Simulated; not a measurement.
# Ga3Tm, LDA with spin-orbit coupling: a self-consistent calculation at fixed positions

Program: an electronic-structure code (development build), plane waves with its own PAW datasets. The cell is a known structure type with other elements put in, then strained and with its atoms displaced. It was generated, and needn't be a real material.

## Input

Lengths are in Å, energies in eV and positions fractional. Keys for the starting density, mixing and convergence are left out.

```yaml
crystal:
  lattice:
    - [4.100979, 0.007583, 0.012143]
    - [0.007583, 4.091543, -0.002064]
    - [0.012143, -0.002064, 4.086664]
  atoms:
    - { symbol: Ga, position: [0.965887, 0.545828, 0.482515] }
    - { symbol: Ga, position: [0.55701, 0.054874, 0.508442] }
    - { symbol: Ga, position: [0.496379, 0.521593, 0.925602] }
    - { symbol: Tm, position: [0.961826, 0.945511, 0.00327], spin: 2, spin_axis: [0.00297, -0.00051, 1.0] }
kpoints:
  mp_grid: { grid: [5, 5, 5], shift: [0.0, 0.5, 0.0] }
magnetization:
  noncollinear: true
  spin_orbit: true
scf:
  occupations: { method: fermi_dirac }
hamiltonian:
  pseudopotentials: { kind: paw_fr }
  xc: lda
basis:
  ecutwfc: 420
```

## Result

- Free energy: -23819.1385 eV per cell, -5954.7846 eV per atom (its zero depends on the PAW datasets)
- Energy extrapolated to zero smearing: -23819.0129 eV per cell
- Valence electrons: 62
- k-points at the start of the run: 125
- Spin: spinor wavefunctions
- Total spin moment of the cell: about (0.2, -0.5, 0.8) μB

Electrons near each atom are the smooth valence density's integral over a sphere (radii in Å: Ga 1.40, Tm 1.40). The spheres may overlap, only waves up to 11 Å⁻¹ are summed, and the values aren't ionic charges. The spin moments are the program's own, under a smooth weight round each atom that overlaps its neighbours', so an atom can show some of a neighbour's spin and they needn't add up to the total.

| Atom | Electrons | Spin moment (x, y, z), μB |
|---|---|---|
| Ga 1 | 12.33 | 0.00, 0.00, -0.01 |
| Ga 2 | 12.30 | 0.00, 0.01, -0.01 |
| Ga 3 | 12.25 | 0.00, 0.00, -0.01 |
| Tm 4 | 21.30 | 0.17, -0.54, 0.86 |

Long-wave Fourier components of the smooth valence density, as its integral over the cell times exp(-iG·r), in electrons:

| h k l | d, Å | Re | Im |
|---|---|---|---|
| 1 0 0 | 4.101 | 7.78 | 10.1 |
| 0 1 0 | 4.091 | 6.69 | 7.08 |
| 0 0 1 | 4.087 | 6.82 | 3.73 |
| 1 0 1 | 2.903 | 6.86 | -7.25 |
| 1 1 0 | 2.902 | 5.98 | 14.0 |
| 0 1 -1 | 2.893 | 6.68 | 9.64 |
| 1 -1 0 | 2.891 | 7.34 | -4.33 |
| 0 1 1 | 2.890 | 6.69 | 3.86 |
| 1 0 -1 | 2.886 | 6.42 | 4.21 |
| 1 1 1 | 2.370 | 32.2 | 4.70 |
| 1 -1 1 | 2.366 | 33.8 | 6.94 |
| 1 1 -1 | 2.362 | 31.4 | -2.94 |
| 1 -1 -1 | 2.355 | 35.7 | -0.17 |
| 2 0 0 | 2.050 | 29.2 | 4.08 |

This state isn't known to be the ground state. An open f shell has many self-consistent states, and a run often ends in a higher one.
